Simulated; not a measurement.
# CuZn, HSE06: a self-consistent calculation at fixed positions

Program: an electronic-structure code (development build), plane waves with its own PAW datasets. The cell is strained, with displaced atoms. It was generated, and needn't be a real material.

## Input

Lengths are in Å, energies in eV and positions fractional. Keys for the starting density, mixing and convergence are left out.

```yaml
crystal:
  lattice:
    - [2.946747, -0.022704, 0.018334]
    - [-0.022704, 2.995539, -0.006102]
    - [0.018334, -0.006102, 2.902322]
  atoms:
    - { symbol: Cu, position: [0.984832, 0.035991, 0.006649] }
    - { symbol: Zn, position: [0.5022, 0.489307, 0.487032] }
kpoints:
  mp_grid: { grid: [4, 4, 4], shift: [0, 0, 0] }
magnetization:
  spin_polarized: false
scf:
  occupations: { method: fermi_dirac }
hamiltonian:
  pseudopotentials: { kind: paw }
  xc: hse06
basis:
  ecutwfc: 420
```

## Result

The hybrid ran on the mesh above. Its free energy and density were then corrected to a 6×6×6 mesh, by adding the change that a PBE run showed between the two meshes.

- Free energy: -9943.3379 eV per cell, -4971.6690 eV per atom (its zero depends on the PAW datasets)
- Valence electrons: 31
- k-points at the start of the run: 36
- Spin: not polarised

Electrons near each atom are the smooth valence density's integral over a sphere (radii in Å: Cu 1.40, Zn 1.40). The spheres may overlap, only waves up to 11 Å⁻¹ are summed, and the values aren't ionic charges.

| Atom | Electrons |
|---|---|
| Cu 1 | 18.79 |
| Zn 2 | 11.56 |

Long-wave Fourier components of the smooth valence density, as its integral over the cell times exp(-iG·r), in electrons:

| h k l | d, Å | Re | Im |
|---|---|---|---|
| 0 1 0 | 2.995 | 5.81 | -3.87 |
| 1 0 0 | 2.946 | 6.06 | 1.50 |
| 0 0 1 | 2.902 | 6.12 | -1.29 |
| 1 -1 0 | 2.117 | 17.9 | 3.22 |
| 0 1 -1 | 2.088 | 18.2 | -2.26 |
| 1 1 0 | 2.085 | 18.3 | -1.18 |
| 1 0 1 | 2.081 | 18.3 | 1.07 |
| 0 1 1 | 2.080 | 17.9 | -2.14 |
| 1 0 -1 | 2.055 | 18.0 | 0.97 |
| 1 -1 1 | 1.720 | 4.01 | 2.76 |
| 1 -1 -1 | 1.701 | 3.78 | 4.42 |
| 1 1 1 | 1.698 | 4.25 | -2.45 |
| 1 1 -1 | 1.688 | 4.28 | -0.72 |
| 0 2 0 | 1.498 | 12.6 | -3.13 |

This state isn't known to be the ground state.
